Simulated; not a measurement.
# RbNbO3, PBE with spin-orbit coupling: a self-consistent calculation at fixed positions

Program: an electronic-structure code (development build), plane waves with its own PAW datasets. The cell is strained, with displaced atoms. It was generated, and needn't be a real material.

## Input

Lengths are in Å, energies in eV and positions fractional. Keys for the starting density, mixing and convergence are left out.

```yaml
crystal:
  lattice:
    - [3.86474, -0.014703, -0.02503]
    - [-0.014703, 3.928672, 0.087961]
    - [-0.026943, 0.094685, 4.428481]
  atoms:
    - { symbol: Rb, position: [0.015326, 0.989676, 0.005844] }
    - { symbol: Nb, position: [0.518617, 0.502756, 0.518385], spin: 1, spin_axis: [-0.00608, 0.02138, 0.99975] }
    - { symbol: O, position: [0.496977, 0.492754, 0.968711] }
    - { symbol: O, position: [0.50522, 0.000983, 0.483355] }
    - { symbol: O, position: [0.997334, 0.493306, 0.456548] }
kpoints:
  mp_grid: { grid: [5, 5, 4], shift: [0.5, 0.0, 0.5] }
magnetization:
  noncollinear: true
  spin_orbit: true
scf:
  occupations: { method: fermi_dirac }
hamiltonian:
  pseudopotentials: { kind: paw_fr }
  xc: pbe
basis:
  ecutwfc: 420
```

## Result

- Free energy: -9527.7787 eV per cell, -1905.5557 eV per atom (its zero depends on the PAW datasets)
- Energy extrapolated to zero smearing: -9527.7787 eV per cell
- Valence electrons: 40
- k-points at the start of the run: 100
- Spin: spinor wavefunctions, with every site's spin moment under 0.01 μB

Electrons near each atom are the smooth valence density's integral over a sphere (radii in Å: Rb 1.40, Nb 1.40, O 0.95). The spheres may overlap, only waves up to 11 Å⁻¹ are summed, and the values aren't ionic charges.

| Atom | Electrons |
|---|---|
| Rb 1 | 7.59 |
| Nb 2 | 11.96 |
| O 3 | 5.65 |
| O 4 | 5.77 |
| O 5 | 5.80 |

Long-wave Fourier components of the smooth valence density, as the integral over the cell of the density times exp(-iG·r), in electrons:

| h k l | d, Å | Re | Im |
|---|---|---|---|
| 0 0 1 | 4.425 | -8.07 | -0.09 |
| 0 1 0 | 3.926 | -7.92 | 0.02 |
| 1 0 0 | 3.864 | -7.85 | 0.61 |
| 0 1 1 | 3.002 | 6.13 | -0.94 |
| 1 0 -1 | 2.929 | 6.20 | 1.09 |
| 1 0 1 | 2.893 | 6.01 | -3.95 |
| 0 1 -1 | 2.875 | 5.79 | 1.20 |
| 1 -1 0 | 2.764 | 5.40 | -1.11 |
| 1 1 0 | 2.744 | 5.36 | -0.75 |
| 1 -1 -1 | 2.387 | 8.82 | -2.88 |
| 1 1 1 | 2.355 | 8.79 | 3.48 |
| 1 1 -1 | 2.310 | 8.62 | -1.68 |
| 1 -1 1 | 2.304 | 8.62 | 2.32 |
| 0 0 2 | 2.212 | 16.3 | 2.69 |

This state isn't known to be the ground state.
